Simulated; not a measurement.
# Sb2Te2I2, r2SCAN: a self-consistent calculation at fixed positions

Program: an electronic-structure code (development build), plane waves with its own PAW datasets. The cell is strained, with displaced atoms. It was generated, and needn't be a real material.

## Input

Lengths are in Å, energies in eV and positions fractional. Keys for the starting density, mixing and convergence are left out.

```yaml
crystal:
  lattice:
    - [7.689109, 0.002467, -0.008153]
    - [0.413267, 6.054281, 3.989514]
    - [-1.201263, -1.026743, 3.98436]
  atoms:
    - { symbol: Sb, position: [0.742166, 0.473721, 0.645592] }
    - { symbol: Sb, position: [0.27334, 0.463, 0.4418] }
    - { symbol: Te, position: [0.110077, 0.256355, 0.901033] }
    - { symbol: Te, position: [0.940537, 0.750427, 0.169582] }
    - { symbol: I, position: [0.662509, 0.196347, 0.270812] }
    - { symbol: I, position: [0.36049, 0.848806, 0.726111] }
kpoints:
  mp_grid: { grid: [3, 3, 5], shift: [0.0, 0.0, 0.5] }
magnetization:
  spin_polarized: false
scf:
  occupations: { method: fermi_dirac, width: 0.0151 }
  lower_state_search: "off"
hamiltonian:
  pseudopotentials: { kind: paw }
  xc: r2scan
basis:
  ecutwfc: 500
```

## Result

- Free energy: -42044.3904 eV per cell, -7007.3984 eV per atom (its zero depends on the PAW datasets)
- Energy extrapolated to zero smearing: -42044.3904 eV per cell
- Valence electrons: 96
- k-points at the start of the run: 23
- Spin: not polarised

Electrons near each atom are the smooth valence density's integral over a sphere (radii in Å: Sb 1.40, Te 1.40, I 1.40). The spheres may overlap, only waves up to 11 Å⁻¹ are summed, and the values aren't ionic charges.

| Atom | Electrons |
|---|---|
| Sb 1 | 12.84 |
| Sb 2 | 12.90 |
| Te 3 | 14.06 |
| Te 4 | 13.96 |
| I 5 | 15.07 |
| I 6 | 15.04 |

Long-wave Fourier components of the smooth valence density, as its integral over the cell times exp(-iG·r), in electrons:

| h k l | d, Å | Re | Im |
|---|---|---|---|
| 1 0 0 | 7.293 | 3.97 | -2.55 |
| 0 1 0 | 6.858 | -12.4 | -6.92 |
| 1 1 0 | 5.425 | 0.46 | -0.09 |
| 1 -1 0 | 4.655 | -11.4 | -4.33 |
| 1 0 -1 | 3.989 | 0.58 | 4.96 |
| 0 1 1 | 3.984 | 9.72 | -2.19 |
| 1 -1 -1 | 3.896 | 14.2 | 1.87 |
| 0 0 1 | 3.891 | -5.00 | 1.28 |
| 2 0 0 | 3.646 | -17.1 | -0.18 |
| 2 1 0 | 3.444 | -19.7 | 14.4 |
| 0 2 0 | 3.429 | -15.3 | 12.1 |
| 1 2 0 | 3.303 | 3.39 | -4.53 |
| 2 0 -1 | 3.207 | 26.4 | -0.47 |
| 1 1 1 | 3.199 | 32.3 | -7.10 |

This state isn't known to be the ground state.
